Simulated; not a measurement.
# Ag6Sb2S5, PBE: a self-consistent calculation at fixed positions

Program: an electronic-structure code (development build), plane waves with its own PAW datasets. The cell is a crystal's, with a point defect. It was generated, and needn't be a real material.

## Input

Lengths are in Å, energies in eV and positions fractional. Keys for the starting density, mixing and convergence are left out.

```yaml
crystal:
  lattice:
    - [5.544192, 3.110614, 2.905011]
    - [-5.504167, 3.130504, 2.807192]
    - [0.037238, -6.320588, 2.943225]
  atoms:
    - { symbol: Ag, position: [0.457656, 0.264703, 0.925706] }
    - { symbol: Ag, position: [0.912793, 0.460915, 0.257237] }
    - { symbol: Ag, position: [0.268492, 0.921916, 0.459726] }
    - { symbol: Ag, position: [0.421057, 0.788582, 0.961409] }
    - { symbol: Ag, position: [0.777505, 0.963635, 0.408971] }
    - { symbol: Ag, position: [0.952685, 0.411194, 0.76634] }
    - { symbol: Sb, position: [0.997981, 0.995077, 0.994632] }
    - { symbol: Sb, position: [0.496842, 0.489768, 0.493191] }
    - { symbol: S, position: [0.571852, 0.23188, 0.243114] }
    - { symbol: S, position: [0.257875, 0.588342, 0.235202] }
    - { symbol: S, position: [0.747076, 0.732382, 0.072247] }
    - { symbol: S, position: [0.744332, 0.075602, 0.750225] }
    - { symbol: S, position: [0.062425, 0.748309, 0.737093] }
kpoints:
  mp_grid: { grid: [3, 3, 3], shift: [0.5, 0.5, 0.0] }
magnetization:
  spin_polarized: true
scf:
  occupations: { method: fermi_dirac, width: 0.1118 }
hamiltonian:
  pseudopotentials: { kind: paw }
  xc: pbe
total_charge: -1
basis:
  ecutwfc: 420
```

## Result

- Free energy: -63011.6432 eV per cell, -4847.0495 eV per atom (its zero depends on the PAW datasets)
- Energy extrapolated to zero smearing: -63011.5618 eV per cell
- Valence electrons: 175
- k-points at the start of the run: 14
- Spin: collinear, with every site's spin moment under 0.01 μB

Electrons near each atom are the smooth valence density's integral over a sphere (radii in Å: Ag 1.40, Sb 1.40, S 1.32). The spheres may overlap, only waves up to 11 Å⁻¹ are summed, and the values aren't ionic charges.

| Atom | Electrons |
|---|---|
| Ag 1 | 18.06 |
| Ag 2 | 18.08 |
| Ag 3 | 17.95 |
| Ag 4 | 18.05 |
| Ag 5 | 18.08 |
| Ag 6 | 18.14 |
| Sb 7 | 13.19 |
| Sb 8 | 13.06 |
| S 9 | 5.51 |
| S 10 | 5.40 |
| S 11 | 5.45 |
| S 12 | 5.45 |
| S 13 | 5.47 |

Long-wave Fourier components of the smooth valence density, as its integral over the cell times exp(-iG·r), in electrons:

| h k l | d, Å | Re | Im |
|---|---|---|---|
| 0 0 1 | 6.438 | 6.61 | -4.13 |
| 1 0 0 | 6.423 | -0.10 | 6.27 |
| 0 1 0 | 6.335 | 3.32 | 3.15 |
| 1 -1 0 | 5.524 | -19.7 | -3.62 |
| 0 1 -1 | 5.476 | -11.6 | -4.23 |
| 1 0 -1 | 5.460 | -12.8 | -4.21 |
| 1 -1 1 | 4.224 | 0.54 | -2.85 |
| 1 -1 -1 | 4.160 | 0.75 | 2.02 |
| 1 1 -1 | 4.112 | -8.64 | -2.11 |
| 1 0 1 | 3.978 | 4.07 | -6.11 |
| 0 1 1 | 3.930 | 6.16 | -7.39 |
| 1 1 0 | 3.906 | 9.30 | -6.29 |
| 2 -1 0 | 3.350 | -38.5 | 14.6 |
| 0 1 -2 | 3.333 | 38.1 | 6.76 |

This state isn't known to be the ground state.
